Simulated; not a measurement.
# Sn2O8Ca4, r2SCAN: a self-consistent calculation at fixed positions

Program: an electronic-structure code (development build), plane waves with its own PAW datasets. The cell is strained, with displaced atoms. It was generated, and needn't be a real material.

## Input

Lengths are in Å, energies in eV and positions fractional. Keys for the starting density, mixing and convergence are left out.

```yaml
crystal:
  lattice:
    - [5.831831, 0.020612, -0.021559]
    - [0.034755, 10.042986, 0.08919]
    - [-0.012239, 0.030029, 3.404761]
  atoms:
    - { symbol: Sn, position: [0.982394, 0.992027, 0.020593] }
    - { symbol: Sn, position: [0.498799, 0.501614, 0.012807] }
    - { symbol: O, position: [0.366429, 0.313277, 0.983481] }
    - { symbol: O, position: [0.637709, 0.692706, 0.993188] }
    - { symbol: O, position: [0.876697, 0.195829, 0.98491] }
    - { symbol: O, position: [0.147492, 0.80533, 0.988423] }
    - { symbol: Ca, position: [0.077038, 0.319357, 0.503874] }
    - { symbol: Ca, position: [0.933806, 0.684244, 0.498753] }
    - { symbol: Ca, position: [0.597663, 0.191042, 0.50139] }
    - { symbol: Ca, position: [0.432434, 0.822133, 0.50343] }
    - { symbol: O, position: [0.227379, 0.054026, 0.49473] }
    - { symbol: O, position: [0.771951, 0.953387, 0.475515] }
    - { symbol: O, position: [0.735213, 0.449223, 0.51005] }
    - { symbol: O, position: [0.272136, 0.538022, 0.503733] }
kpoints:
  mp_grid: { grid: [3, 2, 5], shift: [0.5, 0.5, 0.0] }
magnetization:
  spin_polarized: false
scf:
  occupations: { method: fermi_dirac, width: 0.0138 }
  lower_state_search: "off"
hamiltonian:
  pseudopotentials: { kind: paw }
  xc: r2scan
basis:
  ecutwfc: 500
```

## Result

- Free energy: -23928.8189 eV per cell, -1709.2014 eV per atom (its zero depends on the PAW datasets)
- Energy extrapolated to zero smearing: -23928.8189 eV per cell
- Valence electrons: 116
- k-points at the start of the run: 15
- Spin: not polarised

Electrons near each atom are the smooth valence density's integral over a sphere (radii in Å: Sn 1.40, O 0.95, Ca 1.40). The spheres may overlap, only waves up to 11 Å⁻¹ are summed, and the values aren't ionic charges.

| Atom | Electrons |
|---|---|
| Sn 1 | 12.32 |
| Sn 2 | 12.33 |
| O 3 | 5.72 |
| O 4 | 5.71 |
| O 5 | 5.71 |
| O 6 | 5.71 |
| Ca 7 | 8.56 |
| Ca 8 | 8.49 |
| Ca 9 | 8.51 |
| Ca 10 | 8.52 |
| O 11 | 5.60 |
| O 12 | 5.72 |
| O 13 | 5.65 |
| O 14 | 5.68 |

Long-wave Fourier components of the smooth valence density, as the integral over the cell of the density times exp(-iG·r), in electrons:

| h k l | d, Å | Re | Im |
|---|---|---|---|
| 0 1 0 | 10.042 | -0.77 | -0.16 |
| 1 0 0 | 5.832 | 0.77 | 1.48 |
| 1 1 0 | 5.059 | 19.3 | 1.37 |
| 1 -1 0 | 5.027 | 18.2 | 2.12 |
| 0 2 0 | 5.021 | 2.71 | 2.65 |
| 1 2 0 | 3.818 | 7.49 | -0.65 |
| 1 -2 0 | 3.792 | -8.33 | 0.49 |
| 0 0 1 | 3.404 | -7.38 | -0.51 |
| 0 3 0 | 3.347 | -0.21 | 1.00 |
| 0 1 1 | 3.242 | 0.71 | -0.32 |
| 0 1 -1 | 3.207 | -0.82 | 2.93 |
| 1 0 -1 | 2.950 | -1.45 | 0.42 |
| 1 0 1 | 2.931 | 0.02 | -0.62 |
| 2 0 0 | 2.916 | 8.03 | 0.91 |

This state isn't known to be the ground state.
